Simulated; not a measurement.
# CoCr, PBE: a self-consistent calculation at fixed positions

Program: an electronic-structure code (development build), plane waves with its own PAW datasets. The cell is a known structure type with other elements put in, at an estimated volume. It was generated, and needn't be a real material.

## Input

Lengths are in Å, energies in eV and positions fractional. Keys for the starting density, mixing and convergence are left out.

```yaml
crystal:
  lattice:
    - [2.82254311, 0.0, 0.0]
    - [0.0, 2.82254311, 0.0]
    - [0.0, 0.0, 2.82254311]
  atoms:
    - { symbol: Co, position: [0.0, 0.0, 0.0], spin: 1.98, spin_axis: [-0.86895, -0.49444, 0.02131] }
    - { symbol: Cr, position: [0.5, 0.5, 0.5], spin: 1.98, spin_axis: [-0.4854, 0.85988, 0.15811] }
kpoints:
  mp_grid: { grid: [6, 6, 6], shift: [0.0, 0.0, 0.0] }
magnetization:
  noncollinear: true
  spin_orbit: false
scf:
  occupations: { method: fermi_dirac }
hamiltonian:
  pseudopotentials: { kind: paw }
  xc: pbe
basis:
  ecutwfc: 420
```

## Result

The moments were held by a constraint that the input above leaves out: spin_locking {"lock_directions": true}.

- Free energy: -8503.4025 eV per cell, -4251.7012 eV per atom (its zero depends on the PAW datasets)
- Energy extrapolated to zero smearing: -8503.3601 eV per cell
- Valence electrons: 31
- k-points at the start of the run: 20
- Spin: spinor wavefunctions
- Total spin moment of the cell: about (-1.9, 0.7, 0.3) μB

Electrons near each atom are the smooth valence density's integral over a sphere (radii in Å: Co 1.39, Cr 1.40). The spheres may overlap, only waves up to 11 Å⁻¹ are summed, and the values aren't ionic charges. The spin moments are the program's own, under a smooth weight round each atom that overlaps its neighbours', so an atom can show some of a neighbour's spin and they needn't add up to the total.

| Atom | Electrons | Spin moment (x, y, z), μB |
|---|---|---|
| Co 1 | 17.10 | -1.16, -0.57, 0.04 |
| Cr 2 | 13.86 | -0.69, 1.16, 0.22 |

Long-wave Fourier components of the smooth valence density, as the integral over the cell of the density times exp(-iG·r), in electrons:

| h k l | d, Å | Re | Im |
|---|---|---|---|
| 0 0 1 | 2.822 | 3.19 | 0.00 |
| 0 1 0 | 2.822 | 3.19 | 0.00 |
| 1 0 0 | 2.822 | 3.19 | 0.00 |
| 0 1 1 | 1.996 | 16.0 | 0.00 |
| 0 1 -1 | 1.996 | 16.0 | 0.00 |
| 1 0 1 | 1.996 | 16.0 | 0.00 |
| 1 0 -1 | 1.996 | 16.0 | 0.00 |
| 1 1 0 | 1.996 | 16.0 | 0.00 |
| 1 -1 0 | 1.996 | 16.0 | 0.00 |
| 1 1 1 | 1.630 | 2.70 | 0.00 |
| 1 1 -1 | 1.630 | 2.70 | 0.00 |
| 1 -1 1 | 1.630 | 2.70 | 0.00 |
| 1 -1 -1 | 1.630 | 2.70 | 0.00 |
| 0 0 2 | 1.411 | 10.5 | 0.00 |
